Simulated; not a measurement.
# Yb2Li2Ti2O, r2SCAN +U: a self-consistent calculation at fixed positions

Program: an electronic-structure code (development build), plane waves with its own PAW datasets. The cell is a known structure type with other elements put in, at an estimated volume. It was generated, and needn't be a real material.

## Input

Lengths are in Å, energies in eV and positions fractional. Keys for the starting density, mixing and convergence are left out.

```yaml
crystal:
  lattice:
    - [0.0, 3.86823695, 0.0]
    - [3.86823695, 0.0, 0.0]
    - [1.93411847, 1.93411847, -7.71203372]
  atoms:
    - { symbol: Yb, position: [0.12149, 0.12149, 0.75702], spin: 1.0 }
    - { symbol: Yb, position: [0.87851, 0.87851, 0.24298], spin: 1.0 }
    - { symbol: Li, position: [0.3188, 0.3188, 0.3624] }
    - { symbol: Li, position: [0.6812, 0.6812, 0.6376] }
    - { symbol: Ti, position: [0.5, 0.0, 0.0], spin: 1.0 }
    - { symbol: Ti, position: [0.0, 0.5, 0.0], spin: 1.0 }
    - { symbol: O, position: [0.5, 0.5, 0.0] }
kpoints:
  mp_grid: { grid: [5, 5, 3], shift: [0.5, 0.5, 0.5] }
magnetization:
  spin_polarized: true
scf:
  occupations: { method: fermi_dirac, width: 0.0941 }
hamiltonian:
  pseudopotentials: { kind: paw }
  xc: r2scan
  hubbard:
    projectors: all-electron-ortho-atomic
    sites:
      - { species: Ti, l: d, u: 2.73, j: 0.77 }
      - { species: Yb, l: f, u: 5.14, j: 0.42 }
basis:
  ecutwfc: 500
```

## Result

- Free energy: -33591.7873 eV per cell, -4798.8268 eV per atom (its zero depends on the PAW datasets)
- Energy extrapolated to zero smearing: -33591.7401 eV per cell
- Valence electrons: 84
- k-points at the start of the run: 24
- Spin: collinear
- Total spin moment of the cell: about 2.9 μB

Electrons near each atom are the smooth valence density's integral over a sphere (radii in Å: Yb 1.40, Li 1.40, Ti 1.40, O 0.95). The spheres may overlap, only waves up to 11 Å⁻¹ are summed, and the values aren't ionic charges. The spin moments are the program's own, from other spheres that don't overlap.

| Atom | Electrons | Spin moment, μB |
|---|---|---|
| Yb 1 | 22.47 | 0.13 |
| Yb 2 | 22.47 | 0.13 |
| Li 3 | 2.68 | 0.01 |
| Li 4 | 2.68 | 0.01 |
| Ti 5 | 11.83 | 0.68 |
| Ti 6 | 11.83 | 0.68 |
| O 7 | 5.91 | -0.03 |

Long-wave Fourier components of the smooth valence density, as its integral over the cell times exp(-iG·r), in electrons:

| h k l | d, Å | Re | Im |
|---|---|---|---|
| 0 0 1 | 7.712 | 26.2 | 0.00 |
| 0 0 2 | 3.856 | -15.5 | 0.00 |
| 0 1 0 | 3.752 | 20.3 | 0.00 |
| 0 1 1 | 3.752 | 20.3 | 0.00 |
| 1 0 0 | 3.752 | 20.3 | 0.00 |
| 1 0 1 | 3.752 | 20.3 | 0.00 |
| 0 1 2 | 3.091 | -22.9 | 0.00 |
| 0 1 -1 | 3.091 | -22.9 | 0.00 |
| 1 0 2 | 3.091 | -22.9 | 0.00 |
| 1 0 -1 | 3.091 | -22.9 | 0.00 |
| 1 1 1 | 2.735 | 25.0 | 0.00 |
| 1 -1 0 | 2.735 | 25.0 | 0.00 |
| 1 1 0 | 2.578 | -9.60 | 0.00 |
| 1 1 2 | 2.578 | -9.60 | 0.00 |

This state isn't known to be the ground state.
